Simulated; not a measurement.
# SeTl2Cl6, PBE: a self-consistent calculation at fixed positions

Program: an electronic-structure code (development build), plane waves with its own PAW datasets. The cell is a known structure type with other elements put in, then strained and with its atoms displaced. It was generated, and needn't be a real material.

## Input

Lengths are in Å, energies in eV and positions fractional. Keys for the starting density, mixing and convergence are left out.

```yaml
crystal:
  lattice:
    - [-0.007331, 4.954032, 5.106155]
    - [4.950716, 0.00913, 5.089694]
    - [4.963181, 4.950036, -0.003335]
  atoms:
    - { symbol: Se, position: [0.994733, 0.008618, 0.005139] }
    - { symbol: Tl, position: [0.241255, 0.258525, 0.251558] }
    - { symbol: Tl, position: [0.753759, 0.745394, 0.758536] }
    - { symbol: Cl, position: [0.746161, 0.251718, 0.247326] }
    - { symbol: Cl, position: [0.252736, 0.758226, 0.244274] }
    - { symbol: Cl, position: [0.242292, 0.756366, 0.754255] }
    - { symbol: Cl, position: [0.751591, 0.242594, 0.758273] }
    - { symbol: Cl, position: [0.23989, 0.244528, 0.761342] }
    - { symbol: Cl, position: [0.756746, 0.757111, 0.23663] }
kpoints:
  mp_grid: { grid: [3, 3, 3], shift: [0.5, 0.0, 0.0] }
magnetization:
  spin_polarized: false
scf:
  occupations: { method: fermi_dirac }
  lower_state_search: "off"
hamiltonian:
  pseudopotentials: { kind: paw }
  xc: pbe
basis:
  ecutwfc: 420
```

## Result

- Free energy: -34840.4386 eV per cell, -3871.1598 eV per atom (its zero depends on the PAW datasets)
- Energy extrapolated to zero smearing: -34840.4386 eV per cell
- Valence electrons: 84
- k-points at the start of the run: 14
- Spin: not polarised

Electrons near each atom are the smooth valence density's integral over a sphere (radii in Å: Se 1.40, Tl 1.40, Cl 1.28). The spheres may overlap, only waves up to 11 Å⁻¹ are summed, and the values aren't ionic charges.

| Atom | Electrons |
|---|---|
| Se 1 | 14.73 |
| Tl 2 | 11.08 |
| Tl 3 | 11.08 |
| Cl 4 | 6.15 |
| Cl 5 | 6.14 |
| Cl 6 | 6.14 |
| Cl 7 | 6.15 |
| Cl 8 | 6.14 |
| Cl 9 | 6.13 |

Long-wave Fourier components of the smooth valence density, as its integral over the cell times exp(-iG·r), in electrons:

| h k l | d, Å | Re | Im |
|---|---|---|---|
| 1 0 0 | 5.785 | 15.5 | 0.46 |
| 0 0 1 | 5.779 | 16.0 | -0.45 |
| 1 1 1 | 5.774 | 13.8 | -0.68 |
| 0 1 0 | 5.760 | 14.2 | -0.69 |
| 1 1 0 | 5.099 | 4.42 | -0.47 |
| 0 1 1 | 4.961 | 4.33 | -0.05 |
| 1 0 1 | 4.947 | 4.39 | 1.09 |
| 1 0 -1 | 3.563 | 19.2 | 1.09 |
| 2 1 1 | 3.556 | 19.1 | 0.05 |
| 1 2 1 | 3.549 | 19.0 | -2.02 |
| 0 1 -1 | 3.546 | 19.1 | -0.07 |
| 1 1 2 | 3.505 | 18.9 | -1.53 |
| 1 -1 0 | 3.501 | 18.9 | 1.16 |
| 2 1 0 | 3.064 | 8.86 | 0.11 |

This state isn't known to be the ground state.
